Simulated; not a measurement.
# ZnAg5F3Pb4Br4O4, a composed functional: a self-consistent calculation at fixed positions

Program: an electronic-structure code (development build), plane waves with its own PAW datasets. The cell is a stack of two films. It was generated, and needn't be a real material.

## Input

Lengths are in Å, energies in eV and positions fractional. Keys for the starting density, mixing and convergence are left out.

```yaml
crystal:
  lattice:
    - [3.803072, 0.016269, 0.02023]
    - [-0.016269, -3.956507, 0.127416]
    - [0.137743, -0.867573, 26.524612]
  atoms:
    - { symbol: Zn, position: [0.787531, 0.962209, 0.032433] }
    - { symbol: Ag, position: [0.278037, 0.45306, 0.106081] }
    - { symbol: F, position: [0.783377, 0.927326, 0.105525] }
    - { symbol: F, position: [0.780777, 0.422047, 0.0369] }
    - { symbol: F, position: [0.27284, 0.93189, 0.036829] }
    - { symbol: Pb, position: [0.898653, 0.986942, 0.305373] }
    - { symbol: Pb, position: [0.886448, 0.008815, 0.731168] }
    - { symbol: Pb, position: [0.397625, 0.487643, 0.398474] }
    - { symbol: Pb, position: [0.413638, 0.520656, 0.822338] }
    - { symbol: Ag, position: [0.900761, 0.987972, 0.501351] }
    - { symbol: Ag, position: [0.896289, 0.001495, 0.925511] }
    - { symbol: Ag, position: [0.415918, 0.51075, 0.209124] }
    - { symbol: Ag, position: [0.396277, 0.492272, 0.62988] }
    - { symbol: Br, position: [0.893846, 0.992479, 0.183857] }
    - { symbol: Br, position: [0.911894, 0.986683, 0.603947] }
    - { symbol: Br, position: [0.402071, 0.51652, 0.525631] }
    - { symbol: Br, position: [0.428335, 0.479289, 0.948427] }
    - { symbol: O, position: [0.898643, 0.463702, 0.35168] }
    - { symbol: O, position: [0.917538, 0.459324, 0.776096] }
    - { symbol: O, position: [0.407691, 0.018641, 0.35345] }
    - { symbol: O, position: [0.402163, 0.000227, 0.778861] }
kpoints:
  mp_grid: { grid: [5, 5, 1], shift: [0.5, 0.5, 0.5] }
magnetization:
  spin_polarized: false
scf:
  occupations: { method: cold, width: 0.169 }
  lower_state_search: "off"
hamiltonian:
  pseudopotentials: { kind: paw }
  xc: { exchange: r2scan, correlation: pbe }
basis:
  ecutwfc: 500
```

## Result

- Free energy: -104891.4633 eV per cell, -4994.8316 eV per atom (its zero depends on the PAW datasets)
- Energy extrapolated to zero smearing: -104891.4633 eV per cell
- Valence electrons: 236
- k-points at the start of the run: 13
- Spin: not polarised

Electrons near each atom are the smooth valence density's integral over a sphere (radii in Å: Zn 1.40, Ag 1.40, F 0.96, Pb 1.40, Br 1.40, O 0.95). The spheres may overlap, only waves up to 11 Å⁻¹ are summed, and the values aren't ionic charges.

| Atom | Electrons |
|---|---|
| Zn 1 | 12.12 |
| Ag 2 | 17.75 |
| F 3 | 6.79 |
| F 4 | 6.80 |
| F 5 | 6.80 |
| Pb 6 | 11.98 |
| Pb 7 | 12.01 |
| Pb 8 | 11.99 |
| Pb 9 | 12.03 |
| Ag 10 | 17.91 |
| Ag 11 | 17.87 |
| Ag 12 | 17.88 |
| Ag 13 | 17.89 |
| Br 14 | 6.22 |
| Br 15 | 6.20 |
| Br 16 | 6.20 |
| Br 17 | 6.16 |
| O 18 | 5.70 |
| O 19 | 5.72 |
| O 20 | 5.70 |
| O 21 | 5.73 |

Long-wave Fourier components of the smooth valence density, as its integral over the cell times exp(-iG·r), in electrons:

| h k l | d, Å | Re | Im |
|---|---|---|---|
| 0 0 1 | 26.482 | 15.9 | -9.09 |
| 0 0 2 | 13.241 | 8.19 | -13.7 |
| 0 0 3 | 8.827 | 2.66 | -13.8 |
| 0 0 4 | 6.620 | -2.11 | -16.7 |
| 0 0 5 | 5.296 | 3.46 | 11.7 |
| 0 0 6 | 4.414 | -2.85 | 1.64 |
| 0 1 0 | 3.950 | 1.03 | -0.42 |
| 0 1 1 | 3.944 | 5.39 | 8.85 |
| 0 1 -1 | 3.870 | 4.19 | -7.46 |
| 0 1 2 | 3.854 | 22.5 | 19.8 |
| 1 0 0 | 3.803 | -0.68 | 3.31 |
| 0 0 7 | 3.783 | -64.4 | -14.9 |
| 1 0 1 | 3.770 | -3.16 | 9.65 |
| 1 0 -1 | 3.758 | 7.51 | 0.89 |

This state isn't known to be the ground state.
